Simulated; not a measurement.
# Au2Rb2Se2, a composed functional: a self-consistent calculation at fixed positions

Program: an electronic-structure code (development build), plane waves with its own PAW datasets. The cell is strained, with displaced atoms. It was generated, and needn't be a real material.

## Input

Lengths are in Å, energies in eV and positions fractional. Keys for the starting density, mixing and convergence are left out.

```yaml
crystal:
  lattice:
    - [3.391129, 4.222129, 0.00596]
    - [3.352365, -4.190576, 0.051827]
    - [-0.057463, 0.037125, -6.658234]
  atoms:
    - { symbol: Au, position: [0.985783, 0.949951, 0.012285] }
    - { symbol: Au, position: [0.015445, 0.003553, 0.49893] }
    - { symbol: Rb, position: [0.370063, 0.617727, 0.709488] }
    - { symbol: Rb, position: [0.637736, 0.39142, 0.262638] }
    - { symbol: Se, position: [0.778618, 0.214913, 0.724323] }
    - { symbol: Se, position: [0.214203, 0.710591, 0.249116] }
kpoints:
  mp_grid: { grid: [2, 2, 2], shift: [0, 0, 0] }
magnetization:
  spin_polarized: false
scf:
  occupations: { method: fermi_dirac, width: 0.117 }
hamiltonian:
  pseudopotentials: { kind: paw }
  xc: { preset: r2scan0, exx: 0.054 }
basis:
  ecutwfc: 500
```

## Result

The hybrid ran on the mesh above. Its free energy and density were then corrected to a 4×4×3 mesh, by adding the change that an r2SCAN run showed between the two meshes.

- Free energy: -43841.8522 eV per cell, -7306.9754 eV per atom (its zero depends on the PAW datasets)
- Valence electrons: 88
- k-points at the start of the run: 8
- Spin: not polarised

Electrons near each atom are the smooth valence density's integral over a sphere (radii in Å: Au 1.40, Rb 1.40, Se 1.40). The spheres may overlap, only waves up to 11 Å⁻¹ are summed, and the values aren't ionic charges.

| Atom | Electrons |
|---|---|
| Au 1 | 17.73 |
| Au 2 | 17.85 |
| Rb 3 | 7.47 |
| Rb 4 | 7.49 |
| Se 5 | 15.06 |
| Se 6 | 15.04 |

Long-wave Fourier components of the smooth valence density, as the integral over the cell of the density times exp(-iG·r), in electrons:

| h k l | d, Å | Re | Im |
|---|---|---|---|
| 0 0 1 | 6.657 | -4.78 | -1.84 |
| 1 0 0 | 5.285 | 28.9 | 0.22 |
| 0 1 0 | 5.237 | 21.0 | 4.84 |
| 1 -1 0 | 4.206 | 4.05 | 1.03 |
| 0 1 -1 | 4.157 | -17.8 | 1.14 |
| 1 0 -1 | 4.153 | 17.6 | 3.21 |
| 1 0 1 | 4.126 | -15.7 | -0.59 |
| 0 1 1 | 4.076 | 18.1 | 11.3 |
| 1 -1 1 | 3.574 | -13.1 | -3.66 |
| 1 -1 -1 | 3.538 | 15.7 | -3.53 |
| 1 1 0 | 3.371 | 55.8 | 8.76 |
| 0 0 2 | 3.329 | -6.11 | -7.19 |
| 1 1 -1 | 3.029 | -7.77 | 5.89 |
| 1 1 1 | 2.987 | -0.17 | 5.91 |

This state isn't known to be the ground state.
